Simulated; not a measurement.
# Mo2O8Cl2Fe2, a composed functional: a self-consistent calculation at fixed positions

Program: an electronic-structure code (development build), plane waves with its own PAW datasets. The cell is strained, with displaced atoms. It was generated, and needn't be a real material.

## Input

Lengths are in Å, energies in eV and positions fractional. Keys for the starting density, mixing and convergence are left out.

```yaml
crystal:
  lattice:
    - [6.802863, 0.158093, 0.112331]
    - [0.158093, 6.738904, 0.07419]
    - [0.085509, 0.056475, 5.062628]
  atoms:
    - { symbol: Mo, position: [0.754441, 0.249045, 0.993431] }
    - { symbol: Mo, position: [0.249925, 0.753005, 0.009886] }
    - { symbol: O, position: [0.259238, 0.94005, 0.224178] }
    - { symbol: O, position: [0.549674, 0.252929, 0.220733] }
    - { symbol: O, position: [0.23317, 0.536731, 0.194269] }
    - { symbol: O, position: [0.961174, 0.241597, 0.226119] }
    - { symbol: O, position: [0.743277, 0.022307, 0.787735] }
    - { symbol: O, position: [0.028566, 0.748297, 0.796253] }
    - { symbol: O, position: [0.752842, 0.465113, 0.800233] }
    - { symbol: O, position: [0.456491, 0.752864, 0.803737] }
    - { symbol: Cl, position: [0.25087, 0.247053, 0.713781] }
    - { symbol: Cl, position: [0.752567, 0.753673, 0.299805] }
    - { symbol: Fe, position: [0.248573, 0.247419, 0.25251] }
    - { symbol: Fe, position: [0.747273, 0.738286, 0.735381] }
kpoints:
  mp_grid: { grid: [3, 3, 4], shift: [0.0, 0.5, 0.0] }
magnetization:
  spin_polarized: false
scf:
  occupations: { method: gaussian, width: 0.0474 }
  lower_state_search: "off"
hamiltonian:
  pseudopotentials: { kind: paw }
  xc: { exchange: r2scan, correlation: pbesol }
basis:
  ecutwfc: 500
```

## Result

- Free energy: -25660.6260 eV per cell, -1832.9019 eV per atom (its zero depends on the PAW datasets)
- Energy extrapolated to zero smearing: -25660.6154 eV per cell
- Valence electrons: 122
- k-points at the start of the run: 19
- Spin: not polarised

Electrons near each atom are the smooth valence density's integral over a sphere (radii in Å: Mo 1.40, O 0.95, Cl 1.28, Fe 1.40). The spheres may overlap, only waves up to 11 Å⁻¹ are summed, and the values aren't ionic charges.

| Atom | Electrons |
|---|---|
| Mo 1 | 13.86 |
| Mo 2 | 14.59 |
| O 3 | 5.85 |
| O 4 | 5.73 |
| O 5 | 5.83 |
| O 6 | 5.68 |
| O 7 | 5.68 |
| O 8 | 5.67 |
| O 9 | 5.83 |
| O 10 | 5.82 |
| Cl 11 | 6.21 |
| Cl 12 | 6.22 |
| Fe 13 | 15.58 |
| Fe 14 | 16.08 |

Long-wave Fourier components of the smooth valence density, as its integral over the cell times exp(-iG·r), in electrons:

| h k l | d, Å | Re | Im |
|---|---|---|---|
| 1 0 0 | 6.795 | 0.69 | 0.54 |
| 0 1 0 | 6.732 | -0.19 | 1.34 |
| 0 0 1 | 5.060 | 27.6 | -0.53 |
| 1 1 0 | 4.897 | -7.30 | -1.41 |
| 1 -1 0 | 4.676 | 5.37 | -0.49 |
| 1 0 1 | 4.123 | -32.1 | -2.16 |
| 0 1 1 | 4.086 | -31.6 | -0.83 |
| 0 1 -1 | 4.005 | 29.4 | 1.41 |
| 1 0 -1 | 3.996 | 31.9 | -0.72 |
| 1 1 1 | 3.589 | 23.5 | -1.68 |
| 1 1 -1 | 3.452 | 21.9 | 2.17 |
| 1 -1 1 | 3.447 | -22.1 | 2.67 |
| 1 -1 -1 | 3.421 | -23.6 | -1.14 |
| 2 0 0 | 3.397 | -50.8 | -0.44 |

This state isn't known to be the ground state.
